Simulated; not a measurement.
# K2Au2S2, PBE: a self-consistent calculation at fixed positions

Program: an electronic-structure code (development build), plane waves with its own PAW datasets. The cell is a known structure type with other elements put in, at an estimated volume. It was generated, and needn't be a real material.

## Input

Lengths are in Å, energies in eV and positions fractional. Keys for the starting density, mixing and convergence are left out.

```yaml
crystal:
  lattice:
    - [3.235442, 3.956703, 0.0]
    - [3.235442, -3.956703, 0.0]
    - [0.0, 0.0, -6.428972]
  atoms:
    - { symbol: K, position: [0.3753, 0.6247, 0.75] }
    - { symbol: K, position: [0.6247, 0.3753, 0.25] }
    - { symbol: Au, position: [0.0, 0.0, 0.0] }
    - { symbol: Au, position: [0.0, 0.0, 0.5] }
    - { symbol: S, position: [0.8, 0.2, 0.75] }
    - { symbol: S, position: [0.2, 0.8, 0.25] }
kpoints:
  mp_grid: { grid: [4, 4, 3], shift: [0.5, 0.5, 0.0] }
magnetization:
  spin_polarized: false
scf:
  occupations: { method: fermi_dirac }
  lower_state_search: "off"
hamiltonian:
  pseudopotentials: { kind: paw }
  xc: pbe
basis:
  ecutwfc: 420
```

## Result

- Free energy: -31182.8087 eV per cell, -5197.1348 eV per atom (its zero depends on the PAW datasets)
- Energy extrapolated to zero smearing: -31182.8087 eV per cell
- Valence electrons: 68
- k-points at the start of the run: 12
- Spin: not polarised

Electrons near each atom are the smooth valence density's integral over a sphere (radii in Å: K 1.40, Au 1.40, S 1.32). The spheres may overlap, only waves up to 11 Å⁻¹ are summed, and the values aren't ionic charges.

| Atom | Electrons |
|---|---|
| K 1 | 7.83 |
| K 2 | 7.83 |
| Au 3 | 18.06 |
| Au 4 | 18.06 |
| S 5 | 5.57 |
| S 6 | 5.57 |

Long-wave Fourier components of the smooth valence density, as its integral over the cell times exp(-iG·r), in electrons:

| h k l | d, Å | Re | Im |
|---|---|---|---|
| 0 1 0 | 5.009 | 24.6 | 0.00 |
| 1 0 0 | 5.009 | 24.6 | 0.00 |
| 1 -1 0 | 3.957 | 22.2 | 0.00 |
| 0 1 1 | 3.951 | -1.50 | 0.00 |
| 0 1 -1 | 3.951 | 1.50 | 0.00 |
| 1 0 1 | 3.951 | 1.50 | 0.00 |
| 1 0 -1 | 3.951 | -1.50 | 0.00 |
| 1 -1 1 | 3.370 | -14.7 | 0.00 |
| 1 -1 -1 | 3.370 | 14.7 | 0.00 |
| 1 1 0 | 3.235 | 41.2 | 0.00 |
| 0 0 2 | 3.215 | 8.03 | 0.00 |
| 0 1 2 | 2.705 | 26.5 | 0.00 |
| 0 1 -2 | 2.705 | 26.5 | 0.00 |
| 1 0 2 | 2.705 | 26.5 | 0.00 |

This state isn't known to be the ground state.
